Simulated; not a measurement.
# Cd4As4Na4, a composed functional: a self-consistent calculation at fixed positions

Program: an electronic-structure code (development build), plane waves with its own PAW datasets. The cell matches entry 7222182 of the Crystallography Open Database, at 1.035 times its volume per atom.

## Input

Lengths are in Å, energies in eV and positions fractional. Keys for the starting density, mixing and convergence are left out.

```yaml
crystal:
  lattice:
    - [7.66304655, 0.0, 0.0]
    - [0.0, 4.52237079, 0.0]
    - [0.0, 0.0, 8.13642377]
  atoms:
    - { symbol: Cd, position: [0.3498, 0.75, 0.0745] }
    - { symbol: Cd, position: [0.1502, 0.25, 0.5745] }
    - { symbol: Cd, position: [0.8498, 0.75, 0.4255] }
    - { symbol: Cd, position: [0.6502, 0.25, 0.9255] }
    - { symbol: As, position: [0.7209, 0.75, 0.1092] }
    - { symbol: As, position: [0.7791, 0.25, 0.6092] }
    - { symbol: As, position: [0.2209, 0.75, 0.3908] }
    - { symbol: As, position: [0.2791, 0.25, 0.8908] }
    - { symbol: Na, position: [0.4839, 0.75, 0.6732] }
    - { symbol: Na, position: [0.0161, 0.25, 0.1732] }
    - { symbol: Na, position: [0.9839, 0.75, 0.8268] }
    - { symbol: Na, position: [0.5161, 0.25, 0.3268] }
kpoints:
  mp_grid: { grid: [3, 4, 3], shift: [0.0, 0.0, 0.0] }
magnetization:
  spin_polarized: false
scf:
  occupations: { method: fermi_dirac, width: 0.0384 }
  lower_state_search: "off"
hamiltonian:
  pseudopotentials: { kind: paw }
  xc: { exchange: r2scan, correlation: pbesol }
basis:
  ecutwfc: 500
```

## Result

- Free energy: -58556.9322 eV per cell, -4879.7444 eV per atom (its zero depends on the PAW datasets)
- Energy extrapolated to zero smearing: -58556.9321 eV per cell
- Valence electrons: 176
- k-points at the start of the run: 12
- Spin: not polarised

Electrons near each atom are the smooth valence density's integral over a sphere (radii in Å: Cd 1.40, As 1.40, Na 1.40). The spheres may overlap, only waves up to 11 Å⁻¹ are summed, and the values aren't ionic charges.

| Atom | Electrons |
|---|---|
| Cd 1 | 18.69 |
| Cd 2 | 18.69 |
| Cd 3 | 18.69 |
| Cd 4 | 18.69 |
| As 5 | 14.10 |
| As 6 | 14.10 |
| As 7 | 14.10 |
| As 8 | 14.10 |
| Na 9 | 8.21 |
| Na 10 | 8.21 |
| Na 11 | 8.21 |
| Na 12 | 8.21 |

Long-wave Fourier components of the smooth valence density, as its integral over the cell times exp(-iG·r), in electrons:

| h k l | d, Å | Re | Im |
|---|---|---|---|
| 1 0 1 | 5.578 | -29.5 | 0.00 |
| 1 0 -1 | 5.578 | -29.5 | 0.00 |
| 0 0 2 | 4.068 | 30.2 | 0.00 |
| 0 1 1 | 3.953 | 32.4 | 0.00 |
| 0 1 -1 | 3.953 | -32.4 | 0.00 |
| 2 0 0 | 3.832 | -34.5 | 0.00 |
| 1 0 2 | 3.593 | 2.23 | 0.00 |
| 1 0 -2 | 3.593 | -2.23 | 0.00 |
| 1 1 1 | 3.513 | 7.42 | 0.00 |
| 1 1 -1 | 3.513 | 7.42 | 0.00 |
| 1 -1 1 | 3.513 | -7.42 | 0.00 |
| 1 -1 -1 | 3.513 | -7.42 | 0.00 |
| 2 0 1 | 3.466 | 10.0 | 0.00 |
| 2 0 -1 | 3.466 | -10.0 | 0.00 |

This state isn't known to be the ground state.
